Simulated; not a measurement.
# H4Se2, r2SCAN: a self-consistent calculation at fixed positions

Program: an electronic-structure code (development build), plane waves with its own PAW datasets. The cell is strained, with displaced atoms. It was generated, and needn't be a real material.

## Input

Lengths are in Å, energies in eV and positions fractional. Keys for the starting density, mixing and convergence are left out.

```yaml
crystal:
  lattice:
    - [-2.95309, 5.94057, 3.022563]
    - [2.962224, 0.02211, 2.987477]
    - [3.03516, 3.036733, -0.050826]
  atoms:
    - { symbol: H, position: [0.111529, 0.389138, 0.220774] }
    - { symbol: H, position: [0.614608, 0.867954, 0.268809] }
    - { symbol: H, position: [0.381029, 0.098616, 0.775581] }
    - { symbol: H, position: [0.864083, 0.612008, 0.793783] }
    - { symbol: Se, position: [0.987565, 0.984668, 0.998524] }
    - { symbol: Se, position: [0.501763, 0.521867, 0.98994] }
kpoints:
  mp_grid: { grid: [3, 5, 5], shift: [0.5, 0.5, 0.5] }
magnetization:
  spin_polarized: false
scf:
  occupations: { method: fermi_dirac }
  lower_state_search: "off"
hamiltonian:
  pseudopotentials: { kind: paw }
  xc: r2scan
basis:
  ecutwfc: 500
```

## Result

- Free energy: -11011.3685 eV per cell, -1835.2281 eV per atom (its zero depends on the PAW datasets)
- Energy extrapolated to zero smearing: -11011.3446 eV per cell
- Valence electrons: 36
- k-points at the start of the run: 38
- Spin: not polarised

Electrons near each atom are the smooth valence density's integral over a sphere (radii in Å: H 0.66, Se 1.40). The spheres may overlap, only waves up to 11 Å⁻¹ are summed, and the values aren't ionic charges.

| Atom | Electrons |
|---|---|
| H 1 | 0.39 |
| H 2 | 0.39 |
| H 3 | 0.39 |
| H 4 | 0.40 |
| Se 5 | 14.53 |
| Se 6 | 14.53 |

Long-wave Fourier components of the smooth valence density, as the integral over the cell of the density times exp(-iG·r), in electrons:

| h k l | d, Å | Re | Im |
|---|---|---|---|
| 1 0 0 | 6.906 | -0.09 | 1.38 |
| 1 0 1 | 3.661 | 0.13 | 0.28 |
| 0 1 0 | 3.618 | 0.04 | 2.95 |
| 0 1 1 | 3.615 | -0.18 | 2.20 |
| 0 0 1 | 3.539 | 23.9 | 0.85 |
| 1 1 1 | 3.461 | 23.0 | 1.15 |
| 2 0 0 | 3.453 | 23.4 | 1.57 |
| 1 -1 0 | 3.426 | 22.9 | 1.27 |
| 1 1 0 | 3.021 | 19.2 | 0.05 |
| 2 0 1 | 2.997 | 19.3 | 2.26 |
| 1 -1 -1 | 2.995 | 19.4 | 0.17 |
| 1 0 -1 | 2.806 | 0.16 | 1.48 |
| 2 1 1 | 2.748 | -0.37 | 3.68 |
| 2 -1 0 | 2.713 | 0.09 | -0.39 |

This state isn't known to be the ground state.
